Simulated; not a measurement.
# Bi4Ga4Ge4, a composed functional: a self-consistent calculation at fixed positions

Program: an electronic-structure code (development build), plane waves with its own PAW datasets. The cell is a known structure type with other elements put in, then strained and with its atoms displaced. It was generated, and needn't be a real material.

## Input

Lengths are in Å, energies in eV and positions fractional. Keys for the starting density, mixing and convergence are left out.

```yaml
crystal:
  lattice:
    - [2.172879, 3.771856, 0.001859]
    - [-2.170926, 3.770729, -0.000296]
    - [0.009115, 0.003818, 18.402009]
  atoms:
    - { symbol: Bi, position: [0.00646, 0.991695, 0.000397] }
    - { symbol: Bi, position: [0.976932, 0.014388, 0.498357] }
    - { symbol: Bi, position: [0.990732, 0.01937, 0.251387] }
    - { symbol: Bi, position: [0.987922, 0.016185, 0.751775] }
    - { symbol: Ga, position: [0.651505, 0.680584, 0.146081] }
    - { symbol: Ga, position: [0.34685, 0.332876, 0.642455] }
    - { symbol: Ga, position: [0.656148, 0.677103, 0.352752] }
    - { symbol: Ga, position: [0.318252, 0.337885, 0.853448] }
    - { symbol: Ge, position: [0.316381, 0.341426, 0.113147] }
    - { symbol: Ge, position: [0.674188, 0.659881, 0.610986] }
    - { symbol: Ge, position: [0.33656, 0.317694, 0.385227] }
    - { symbol: Ge, position: [0.649723, 0.679849, 0.885623] }
kpoints:
  mp_grid: { grid: [5, 5, 1], shift: [0.0, 0.0, 0.5] }
magnetization:
  spin_polarized: false
scf:
  occupations: { method: fermi_dirac }
  lower_state_search: "off"
hamiltonian:
  pseudopotentials: { kind: paw }
  xc: { exchange: { pbe: 0.73, b88: 0.27 }, correlation: pbe }
basis:
  ecutwfc: 420
```

## Result

- Free energy: -81965.3292 eV per cell, -6830.4441 eV per atom (its zero depends on the PAW datasets)
- Energy extrapolated to zero smearing: -81965.1622 eV per cell
- Valence electrons: 168
- k-points at the start of the run: 13
- Spin: not polarised

Electrons near each atom are the smooth valence density's integral over a sphere (radii in Å: Bi 1.40, Ga 1.40, Ge 1.40). The spheres may overlap, only waves up to 11 Å⁻¹ are summed, and the values aren't ionic charges.

| Atom | Electrons |
|---|---|
| Bi 1 | 12.71 |
| Bi 2 | 12.71 |
| Bi 3 | 12.77 |
| Bi 4 | 12.76 |
| Ga 5 | 11.98 |
| Ga 6 | 11.97 |
| Ga 7 | 11.99 |
| Ga 8 | 12.00 |
| Ge 9 | 12.85 |
| Ge 10 | 12.84 |
| Ge 11 | 12.85 |
| Ge 12 | 12.84 |

Long-wave Fourier components of the smooth valence density, as its integral over the cell times exp(-iG·r), in electrons:

| h k l | d, Å | Re | Im |
|---|---|---|---|
| 0 0 1 | 18.402 | -0.25 | -0.57 |
| 0 0 2 | 9.201 | -4.85 | 0.69 |
| 0 0 3 | 6.134 | -0.72 | 0.71 |
| 0 0 4 | 4.601 | -38.2 | -3.20 |
| 1 1 0 | 3.771 | -3.91 | -1.11 |
| 1 0 0 | 3.765 | -4.17 | 0.66 |
| 0 1 0 | 3.763 | -1.24 | -1.71 |
| 1 1 1 | 3.695 | -4.35 | 0.10 |
| 1 1 -1 | 3.694 | 3.82 | -1.94 |
| 1 0 1 | 3.689 | 3.27 | -3.19 |
| 1 0 -1 | 3.688 | -1.49 | -3.84 |
| 0 1 -1 | 3.688 | -3.31 | 3.87 |
| 0 1 1 | 3.687 | 3.21 | 1.36 |
| 0 0 5 | 3.680 | 1.24 | 0.40 |

This state isn't known to be the ground state.
